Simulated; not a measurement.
# Na3Se2, r2SCAN: a self-consistent calculation at fixed positions

Program: an electronic-structure code (development build), plane waves with its own PAW datasets. The cell is a crystal's, with a point defect. It was generated, and needn't be a real material.

## Input

Lengths are in Å, energies in eV and positions fractional. Keys for the starting density, mixing and convergence are left out.

```yaml
crystal:
  lattice:
    - [-3.24006, -0.100489, 3.223928]
    - [3.371168, 0.136588, 3.355036]
    - [0.237077, 6.791526, 0.036099]
  atoms:
    - { symbol: Na, position: [0.984552, 0.495133, 0.246273] }
    - { symbol: Na, position: [0.492207, 0.985075, 0.760242] }
    - { symbol: Na, position: [0.454181, 0.98437, 0.271193] }
    - { symbol: Se, position: [0.003659, 0.039156, 0.975248] }
    - { symbol: Se, position: [0.494193, 0.494001, 0.471846] }
kpoints:
  mp_grid: { grid: [4, 4, 3], shift: [0.5, 0.5, 0.5] }
magnetization:
  spin_polarized: false
scf:
  occupations: { method: gaussian, width: 0.0116 }
  lower_state_search: "off"
hamiltonian:
  pseudopotentials: { kind: paw }
  xc: r2scan
basis:
  ecutwfc: 500
```

## Result

- Free energy: -15426.0672 eV per cell, -3085.2134 eV per atom (its zero depends on the PAW datasets)
- Energy extrapolated to zero smearing: -15426.0661 eV per cell
- Valence electrons: 59
- k-points at the start of the run: 24
- Spin: not polarised

Electrons near each atom are the smooth valence density's integral over a sphere (radii in Å: Na 1.40, Se 1.40). The spheres may overlap, only waves up to 11 Å⁻¹ are summed, and the values aren't ionic charges.

| Atom | Electrons |
|---|---|
| Na 1 | 8.32 |
| Na 2 | 8.28 |
| Na 3 | 8.36 |
| Se 4 | 14.94 |
| Se 5 | 14.99 |

Long-wave Fourier components of the smooth valence density, as its integral over the cell times exp(-iG·r), in electrons:

| h k l | d, Å | Re | Im |
|---|---|---|---|
| 0 0 1 | 6.779 | -0.33 | -8.46 |
| 0 1 0 | 4.750 | 7.15 | -2.62 |
| 1 0 0 | 4.568 | -7.31 | -2.61 |
| 0 1 1 | 3.999 | 24.4 | 8.88 |
| 1 0 -1 | 3.865 | 26.5 | 3.76 |
| 0 1 -1 | 3.790 | 23.5 | -14.0 |
| 1 0 1 | 3.715 | 24.0 | -2.89 |
| 0 0 2 | 3.389 | 1.64 | 10.1 |
| 1 -1 0 | 3.298 | 2.31 | 1.09 |
| 1 1 0 | 3.287 | 2.61 | -6.65 |
| 1 -1 -1 | 3.051 | 2.42 | -3.63 |
| 1 1 1 | 2.968 | -1.90 | 2.41 |
| 1 1 -1 | 2.948 | 1.76 | -9.12 |
| 1 -1 1 | 2.886 | -2.23 | 8.54 |

This state isn't known to be the ground state.
